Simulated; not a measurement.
# AuNaBa4O8, PBE: a self-consistent calculation at fixed positions

Program: an electronic-structure code (development build), plane waves with its own PAW datasets. The cell is strained, with displaced atoms. It was generated, and needn't be a real material.

## Input

Lengths are in Å, energies in eV and positions fractional. Keys for the starting density, mixing and convergence are left out.

```yaml
crystal:
  lattice:
    - [-0.010701, 6.088644, 0.002998]
    - [6.060205, -0.010701, 0.03153]
    - [2.983895, 3.035086, -7.861835]
  atoms:
    - { symbol: Au, position: [0.996414, 0.997421, 0.9993] }
    - { symbol: Na, position: [0.49236, 0.501855, 0.00254] }
    - { symbol: Ba, position: [0.614233, 0.124131, 0.758947] }
    - { symbol: Ba, position: [0.115652, 0.615249, 0.765467] }
    - { symbol: Ba, position: [0.379822, 0.874955, 0.23963] }
    - { symbol: Ba, position: [0.882566, 0.38115, 0.237945] }
    - { symbol: O, position: [0.345367, 0.348291, 0.302535] }
    - { symbol: O, position: [0.6447, 0.658008, 0.699346] }
    - { symbol: O, position: [0.256081, 0.258177, 0.484542] }
    - { symbol: O, position: [0.736591, 0.741874, 0.515656] }
    - { symbol: O, position: [0.227635, 0.229731, 0.004447] }
    - { symbol: O, position: [0.232986, 0.76406, 0.000874] }
    - { symbol: O, position: [0.763845, 0.770431, 0.001563] }
    - { symbol: O, position: [0.769391, 0.231923, 0.002291] }
kpoints:
  mp_grid: { grid: [3, 3, 3], shift: [0.0, 0.5, 0.5] }
magnetization:
  spin_polarized: false
scf:
  occupations: { method: fermi_dirac }
  lower_state_search: "off"
hamiltonian:
  pseudopotentials: { kind: paw }
  xc: pbe
basis:
  ecutwfc: 420
```

## Result

- Free energy: -42975.7498 eV per cell, -3069.6964 eV per atom (its zero depends on the PAW datasets)
- Energy extrapolated to zero smearing: -42975.7449 eV per cell
- Valence electrons: 116
- k-points at the start of the run: 14
- Spin: not polarised

Electrons near each atom are the smooth valence density's integral over a sphere (radii in Å: Au 1.40, Na 1.40, Ba 1.40, O 0.95). The spheres may overlap, only waves up to 11 Å⁻¹ are summed, and the values aren't ionic charges.

| Atom | Electrons |
|---|---|
| Au 1 | 18.35 |
| Na 2 | 8.50 |
| Ba 3 | 7.32 |
| Ba 4 | 7.33 |
| Ba 5 | 7.33 |
| Ba 6 | 7.33 |
| O 7 | 5.68 |
| O 8 | 5.66 |
| O 9 | 5.61 |
| O 10 | 5.59 |
| O 11 | 5.62 |
| O 12 | 5.62 |
| O 13 | 5.64 |
| O 14 | 5.62 |

Long-wave Fourier components of the smooth valence density, as its integral over the cell times exp(-iG·r), in electrons:

| h k l | d, Å | Re | Im |
|---|---|---|---|
| 0 0 1 | 7.879 | 36.6 | -0.38 |
| 1 0 0 | 5.681 | 3.46 | -0.37 |
| 1 0 1 | 5.678 | 3.98 | -0.30 |
| 0 1 0 | 5.676 | 3.36 | 0.41 |
| 0 1 1 | 5.636 | 3.43 | 0.77 |
| 1 -1 0 | 4.303 | 21.1 | 1.72 |
| 1 1 1 | 4.288 | 21.2 | 0.59 |
| 0 1 -1 | 3.990 | 20.0 | 0.19 |
| 1 0 -1 | 3.979 | 20.7 | 0.21 |
| 1 0 2 | 3.975 | 20.5 | 0.77 |
| 0 1 2 | 3.949 | 19.8 | 0.17 |
| 0 0 2 | 3.939 | 23.9 | -0.50 |
| 1 -1 1 | 3.787 | 6.56 | 0.48 |
| 1 1 0 | 3.779 | 6.20 | 0.27 |

This state isn't known to be the ground state.
